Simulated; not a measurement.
# Cs2Nd2Zn2Se6, PBE: a self-consistent calculation at fixed positions

Program: an electronic-structure code (development build), plane waves with its own PAW datasets. The cell is a known structure type with other elements put in, then strained and with its atoms displaced. It was generated, and needn't be a real material.

## Input

Lengths are in Å, energies in eV and positions fractional. Keys for the starting density, mixing and convergence are left out.

```yaml
crystal:
  lattice:
    - [4.264389, 0.032221, 0.056961]
    - [2.072135, -7.933655, 0.004307]
    - [-0.151196, -0.034424, -11.448689]
  atoms:
    - { symbol: Cs, position: [0.710004, 0.495752, 0.759222] }
    - { symbol: Cs, position: [0.194882, 0.544323, 0.255776] }
    - { symbol: Nd, position: [0.987508, 0.028379, 0.030353], spin: 3.0 }
    - { symbol: Nd, position: [0.012353, 0.999927, 0.480706], spin: 3.0 }
    - { symbol: Zn, position: [0.567747, 0.038612, 0.75223] }
    - { symbol: Zn, position: [0.46956, 0.947835, 0.288462] }
    - { symbol: Se, position: [0.395021, 0.229956, 0.927736] }
    - { symbol: Se, position: [0.622929, 0.780442, 0.411989] }
    - { symbol: Se, position: [0.629997, 0.752082, 0.057399] }
    - { symbol: Se, position: [0.41421, 0.275516, 0.564447] }
    - { symbol: Se, position: [0.142122, 0.908927, 0.735516] }
    - { symbol: Se, position: [0.992156, 0.087677, 0.267135] }
kpoints:
  mp_grid: { grid: [4, 3, 2], shift: [0.0, 0.0, 0.0] }
magnetization:
  spin_polarized: true
scf:
  occupations: { method: fermi_dirac }
hamiltonian:
  pseudopotentials: { kind: paw }
  xc: pbe
basis:
  ecutwfc: 420
```

## Result

- Free energy: -65468.0901 eV per cell, -5455.6742 eV per atom (its zero depends on the PAW datasets)
- Energy extrapolated to zero smearing: -65468.0326 eV per cell
- Valence electrons: 166
- k-points at the start of the run: 14
- Spin: collinear
- Total spin moment of the cell: about 6.1 μB

Electrons near each atom are the smooth valence density's integral over a sphere (radii in Å: Cs 1.40, Nd 1.40, Zn 1.40, Se 1.40). The spheres may overlap, only waves up to 11 Å⁻¹ are summed, and the values aren't ionic charges. The spin moments are the program's own, from other spheres that don't overlap.

| Atom | Electrons | Spin moment, μB |
|---|---|---|
| Cs 1 | 6.70 | 0.00 |
| Cs 2 | 6.70 | 0.00 |
| Nd 3 | 11.48 | 3.10 |
| Nd 4 | 11.62 | 3.03 |
| Zn 5 | 11.27 | 0.00 |
| Zn 6 | 12.24 | 0.00 |
| Se 7 | 15.09 | -0.05 |
| Se 8 | 15.57 | -0.01 |
| Se 9 | 14.96 | -0.08 |
| Se 10 | 14.92 | -0.08 |
| Se 11 | 15.13 | -0.03 |
| Se 12 | 15.52 | -0.02 |

Long-wave Fourier components of the smooth valence density, as its integral over the cell times exp(-iG·r), in electrons:

| h k l | d, Å | Re | Im |
|---|---|---|---|
| 0 0 1 | 11.445 | -4.65 | -4.32 |
| 0 1 0 | 7.949 | 59.1 | 0.90 |
| 0 1 1 | 6.546 | 13.5 | -5.99 |
| 0 1 -1 | 6.511 | -20.8 | 4.04 |
| 0 0 2 | 5.723 | -3.98 | 9.66 |
| 0 1 2 | 4.657 | -12.0 | 2.80 |
| 0 1 -2 | 4.632 | -9.44 | -13.1 |
| 1 0 0 | 4.133 | -18.5 | -3.32 |
| 1 1 0 | 4.102 | -7.67 | -5.45 |
| 0 2 0 | 3.974 | 3.36 | 2.33 |
| 1 0 -1 | 3.921 | -9.63 | 13.7 |
| 1 1 -1 | 3.891 | 15.1 | -6.35 |
| 1 0 1 | 3.854 | 10.3 | -7.19 |
| 1 1 1 | 3.833 | -23.3 | 0.44 |

This state isn't known to be the ground state. An open f shell has many self-consistent states, and a run often ends in a higher one.
